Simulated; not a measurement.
# C3O2NH5, r2SCAN: a self-consistent calculation at fixed positions

Program: an electronic-structure code (development build), plane waves with its own PAW datasets. The system is an isolated atom, molecule or cluster in a periodic box.

## Input

Lengths are in Å, energies in eV and positions fractional. Keys for the starting density, mixing and convergence are left out.

```yaml
crystal:
  lattice:
    - [12.24702, 0.0, 0.0]
    - [0.0, 13.038886, 0.0]
    - [0.0, 0.0, 12.354466]
  atoms:
    - { symbol: C, position: [0.550818247, 0.433570607, 0.507196004] }
    - { symbol: O, position: [0.625358101, 0.380964624, 0.476616579] }
    - { symbol: C, position: [0.441750122, 0.429346519, 0.429062166] }
    - { symbol: "N", position: [0.548353728, 0.488823092, 0.595794661] }
    - { symbol: C, position: [0.529815845, 0.60652315, 0.563108928] }
    - { symbol: O, position: [0.599122658, 0.648110527, 0.528077169] }
    - { symbol: H, position: [0.451660993, 0.488650442, 0.371383672] }
    - { symbol: H, position: [0.374641899, 0.44461996, 0.483057801] }
    - { symbol: H, position: [0.438455091, 0.351889473, 0.397082617] }
    - { symbol: H, position: [0.616643197, 0.48706741, 0.628616328] }
    - { symbol: H, position: [0.446588291, 0.632089494, 0.599207034] }
kpoints:
  mp_grid: { grid: [1, 1, 1], shift: [0.0, 0.0, 0.0] }
magnetization:
  spin_polarized: false
scf:
  occupations: { method: fermi_dirac, width: 0.0434 }
  lower_state_search: "off"
hamiltonian:
  pseudopotentials: { kind: paw }
  xc: r2scan
basis:
  ecutwfc: 500
```

## Result

- Free energy: -2353.8090 eV per cell, -213.9826 eV per atom (its zero depends on the PAW datasets)
- Energy extrapolated to zero smearing: -2353.8090 eV per cell
- Valence electrons: 34
- k-points at the start of the run: 1
- Spin: not polarised

Electrons near each atom are the smooth valence density's integral over a sphere (radii in Å: C 1.06, O 0.95, N 1.02, H 0.66). The spheres may overlap, only waves up to 11 Å⁻¹ are summed, and the values aren't ionic charges.

| Atom | Electrons |
|---|---|
| C 1 | 5.50 |
| O 2 | 6.01 |
| C 3 | 4.57 |
| N 4 | 5.68 |
| C 5 | 5.48 |
| O 6 | 6.16 |
| H 7 | 0.91 |
| H 8 | 0.90 |
| H 9 | 0.87 |
| H 10 | 1.15 |
| H 11 | 0.79 |

Long-wave Fourier components of the smooth valence density, as its integral over the cell times exp(-iG·r), in electrons:

| h k l | d, Å | Re | Im |
|---|---|---|---|
| 0 1 0 | 13.039 | -26.8 | -1.23 |
| 0 0 1 | 12.354 | -30.5 | 2.65 |
| 1 0 0 | 12.247 | -28.7 | 8.80 |
| 0 1 1 | 8.968 | 20.2 | -1.25 |
| 0 1 -1 | 8.968 | 27.4 | 3.39 |
| 1 1 0 | 8.927 | 22.3 | -5.64 |
| 1 -1 0 | 8.927 | 23.4 | -6.75 |
| 1 0 1 | 8.698 | 23.2 | -10.9 |
| 1 0 -1 | 8.698 | 27.9 | -5.83 |
| 1 1 1 | 7.236 | -14.6 | 7.24 |
| 1 1 -1 | 7.236 | -24.9 | 3.55 |
| 1 -1 1 | 7.236 | -21.6 | 8.89 |
| 1 -1 -1 | 7.236 | -19.6 | 3.66 |
| 0 2 0 | 6.519 | 10.7 | 4.00 |

This state isn't known to be the ground state.
